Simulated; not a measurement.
# CrPb4, a composed functional: a self-consistent calculation at fixed positions

Program: an electronic-structure code (development build), plane waves with its own PAW datasets. The system is an isolated atom, molecule or cluster in a periodic box.

## Input

Lengths are in Å, energies in eV and positions fractional. Keys for the starting density, mixing and convergence are left out.

```yaml
crystal:
  lattice:
    - [13.445234, 0.0, 0.0]
    - [0.0, 13.324198, 0.0]
    - [0.0, 0.0, 15.714464]
  atoms:
    - { symbol: Cr, position: [0.365954999, 0.538976708, 0.313109675] }
    - { symbol: Pb, position: [0.473929183, 0.630720676, 0.500801739] }
    - { symbol: Pb, position: [0.402677082, 0.369279324, 0.507946585] }
    - { symbol: Pb, position: [0.634045001, 0.630176269, 0.314262731] }
    - { symbol: Pb, position: [0.514605772, 0.450978532, 0.686890325] }
kpoints:
  mp_grid: { grid: [1, 1, 1], shift: [0.0, 0.0, 0.0] }
magnetization:
  spin_polarized: false
scf:
  occupations: { method: fermi_dirac }
  lower_state_search: "off"
hamiltonian:
  pseudopotentials: { kind: paw }
  xc: { exchange: slater, correlation: none }
basis:
  ecutwfc: 420
```

## Result

- Free energy: -48725.6454 eV per cell, -9745.1291 eV per atom (its zero depends on the PAW datasets)
- Energy extrapolated to zero smearing: -48725.2608 eV per cell
- Valence electrons: 70
- k-points at the start of the run: 1
- Spin: not polarised

Electrons near each atom are the smooth valence density's integral over a sphere (radii in Å: Cr 1.40, Pb 1.40). The spheres may overlap, only waves up to 11 Å⁻¹ are summed, and the values aren't ionic charges.

| Atom | Electrons |
|---|---|
| Cr 1 | 12.56 |
| Pb 2 | 11.81 |
| Pb 3 | 11.82 |
| Pb 4 | 11.78 |
| Pb 5 | 11.81 |

Long-wave Fourier components of the smooth valence density, as its integral over the cell times exp(-iG·r), in electrons:

| h k l | d, Å | Re | Im |
|---|---|---|---|
| 0 0 1 | 15.714 | -43.2 | -11.8 |
| 1 0 0 | 13.445 | -55.8 | -8.82 |
| 0 1 0 | 13.324 | -53.6 | 9.03 |
| 1 0 1 | 10.216 | 34.6 | 12.9 |
| 1 0 -1 | 10.216 | 36.5 | 5.57 |
| 0 1 1 | 10.163 | 47.0 | 4.66 |
| 0 1 -1 | 10.163 | 15.5 | -11.6 |
| 1 1 0 | 9.464 | 34.6 | 2.20 |
| 1 -1 0 | 9.464 | 50.9 | 14.5 |
| 1 1 1 | 8.107 | -28.2 | -1.28 |
| 1 1 -1 | 8.107 | -12.4 | -6.21 |
| 1 -1 1 | 8.107 | -16.2 | -16.2 |
| 1 -1 -1 | 8.107 | -46.0 | -4.54 |
| 0 0 2 | 7.857 | -1.36 | 8.02 |

This state isn't known to be the ground state.
